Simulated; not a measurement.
# La4Sn2Zn10, a composed functional: a self-consistent calculation at fixed positions

Program: an electronic-structure code (development build), plane waves with its own PAW datasets. The cell is a known structure type with other elements put in, at an estimated volume, with no exact symmetry. It was generated, and needn't be a real material.

## Input

Lengths are in Å, energies in eV and positions fractional. Keys for the starting density, mixing and convergence are left out.

```yaml
crystal:
  lattice:
    - [4.4358793, 0.05298786, 0.08893547]
    - [2.12008572, -7.983929, 0.24627114]
    - [-0.17973905, 0.22084519, -9.09735805]
  atoms:
    - { symbol: La, position: [0.788911, 0.409158, 0.745005] }
    - { symbol: La, position: [0.174744, 0.594027, 0.245021] }
    - { symbol: La, position: [0.000489, 0.993089, 0.998406] }
    - { symbol: La, position: [0.999638, 0.988179, 0.498739] }
    - { symbol: Sn, position: [0.441807, 0.11798, 0.749479] }
    - { symbol: Sn, position: [0.563831, 0.895743, 0.26054] }
    - { symbol: Zn, position: [0.195665, 0.640259, 0.880435] }
    - { symbol: Zn, position: [0.803131, 0.376234, 0.389462] }
    - { symbol: Zn, position: [0.81686, 0.378256, 0.107576] }
    - { symbol: Zn, position: [0.182748, 0.626195, 0.60616] }
    - { symbol: Zn, position: [0.329945, 0.315878, 0.986479] }
    - { symbol: Zn, position: [0.65361, 0.687477, 0.490556] }
    - { symbol: Zn, position: [0.652759, 0.680698, 0.010002] }
    - { symbol: Zn, position: [0.355189, 0.309407, 0.507391] }
    - { symbol: Zn, position: [0.616919, 0.788842, 0.754458] }
    - { symbol: Zn, position: [0.408409, 0.198163, 0.252913] }
kpoints:
  mp_grid: { grid: [4, 3, 2], shift: [0.5, 0.5, 0.0] }
magnetization:
  spin_polarized: false
scf:
  occupations: { method: fermi_dirac, width: 0.0996 }
  lower_state_search: "off"
hamiltonian:
  pseudopotentials: { kind: paw }
  xc: { exchange: r2scan, correlation: pbe }
basis:
  ecutwfc: 500
```

## Result

- Free energy: -70390.2397 eV per cell, -4399.3900 eV per atom (its zero depends on the PAW datasets)
- Energy extrapolated to zero smearing: -70390.1196 eV per cell
- Valence electrons: 192
- k-points at the start of the run: 12
- Spin: not polarised

Electrons near each atom are the smooth valence density's integral over a sphere (radii in Å: La 1.40, Sn 1.40, Zn 1.40). The spheres may overlap, only waves up to 11 Å⁻¹ are summed, and the values aren't ionic charges.

| Atom | Electrons |
|---|---|
| La 1 | 8.32 |
| La 2 | 8.30 |
| La 3 | 8.17 |
| La 4 | 8.24 |
| Sn 5 | 12.51 |
| Sn 6 | 12.55 |
| Zn 7 | 11.49 |
| Zn 8 | 11.43 |
| Zn 9 | 11.48 |
| Zn 10 | 11.47 |
| Zn 11 | 11.46 |
| Zn 12 | 11.52 |
| Zn 13 | 11.50 |
| Zn 14 | 11.50 |
| Zn 15 | 11.38 |
| Zn 16 | 11.42 |

Long-wave Fourier components of the smooth valence density, as its integral over the cell times exp(-iG·r), in electrons:

| h k l | d, Å | Re | Im |
|---|---|---|---|
| 0 0 1 | 9.083 | -1.34 | 0.55 |
| 0 1 0 | 8.001 | -20.2 | 1.50 |
| 0 1 -1 | 6.159 | 13.1 | 1.26 |
| 0 1 1 | 5.860 | -14.5 | -1.05 |
| 0 0 2 | 4.542 | 5.37 | 2.73 |
| 1 0 0 | 4.300 | -25.5 | 1.92 |
| 1 1 0 | 4.244 | -25.6 | 1.80 |
| 0 1 -2 | 4.038 | -18.0 | -1.90 |
| 0 2 0 | 4.001 | -24.5 | -0.71 |
| 1 0 -1 | 3.926 | -8.22 | -0.77 |
| 1 1 -1 | 3.924 | 8.27 | -4.13 |
| 0 1 2 | 3.867 | -20.1 | 2.73 |
| 1 0 1 | 3.848 | 11.8 | -1.33 |
| 1 1 1 | 3.770 | -7.95 | -0.45 |

This state isn't known to be the ground state.
